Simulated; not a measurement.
# Ni2SnTaGeI2La2, a composed functional: a self-consistent calculation at fixed positions

Program: an electronic-structure code (development build), plane waves with its own PAW datasets. The cell is a stack of two films. It was generated, and needn't be a real material.

## Input

Lengths are in Å, energies in eV and positions fractional. Keys for the starting density, mixing and convergence are left out.

```yaml
crystal:
  lattice:
    - [4.319899, -0.071261, -0.046337]
    - [2.098236, 3.92739, 0.006465]
    - [-0.159346, 0.117669, 15.409501]
  atoms:
    - { symbol: Ni, position: [0.236065, 0.021741, 0.088401] }
    - { symbol: Ni, position: [0.796407, 0.74305, 0.207031] }
    - { symbol: Sn, position: [0.926149, 0.642713, 0.030352] }
    - { symbol: Ta, position: [0.612623, 0.361632, 0.142546] }
    - { symbol: Ge, position: [0.050812, 0.157641, 0.61025] }
    - { symbol: I, position: [0.712671, 0.787358, 0.880507] }
    - { symbol: I, position: [0.392187, 0.445939, 0.365439] }
    - { symbol: La, position: [0.782848, 0.734735, 0.508142] }
    - { symbol: La, position: [0.443692, 0.452905, 0.724788] }
kpoints:
  mp_grid: { grid: [5, 5, 2], shift: [0.5, 0.0, 0.0] }
magnetization:
  spin_polarized: false
scf:
  occupations: { method: fermi_dirac }
  lower_state_search: "off"
hamiltonian:
  pseudopotentials: { kind: paw }
  xc: { exchange: { b88: 0.59, pbe: 0.41 }, correlation: pbesol }
basis:
  ecutwfc: 420
```

## Result

- Free energy: -59643.9777 eV per cell, -6627.1086 eV per atom (its zero depends on the PAW datasets)
- Energy extrapolated to zero smearing: -59643.8870 eV per cell
- Valence electrons: 133
- k-points at the start of the run: 26
- Spin: not polarised

Electrons near each atom are the smooth valence density's integral over a sphere (radii in Å: Ni 1.38, Sn 1.40, Ta 1.40, Ge 1.40, I 1.40, La 1.40). The spheres may overlap, only waves up to 11 Å⁻¹ are summed, and the values aren't ionic charges.

| Atom | Electrons |
|---|---|
| Ni 1 | 17.61 |
| Ni 2 | 17.45 |
| Sn 3 | 12.51 |
| Ta 4 | 11.03 |
| Ge 5 | 13.10 |
| I 6 | 15.28 |
| I 7 | 15.11 |
| La 8 | 8.21 |
| La 9 | 8.17 |

Long-wave Fourier components of the smooth valence density, as its integral over the cell times exp(-iG·r), in electrons:

| h k l | d, Å | Re | Im |
|---|---|---|---|
| 0 0 1 | 15.406 | 19.5 | -20.4 |
| 0 0 2 | 7.703 | 4.24 | -26.2 |
| 0 0 3 | 5.135 | -7.94 | -7.36 |
| 0 1 0 | 3.961 | -5.99 | 16.9 |
| 0 0 4 | 3.851 | -26.7 | -4.99 |
| 0 1 1 | 3.850 | 15.7 | 26.0 |
| 1 0 0 | 3.843 | 2.26 | 13.4 |
| 0 1 -1 | 3.823 | 3.41 | 11.9 |
| 1 0 -1 | 3.751 | 1.64 | 4.64 |
| 1 1 0 | 3.741 | -19.8 | -2.68 |
| 1 0 1 | 3.707 | 3.68 | 14.7 |
| 1 1 -1 | 3.645 | -26.4 | -9.47 |
| 1 1 1 | 3.627 | -9.88 | -3.78 |
| 0 1 2 | 3.544 | -4.05 | -17.3 |

This state isn't known to be the ground state.
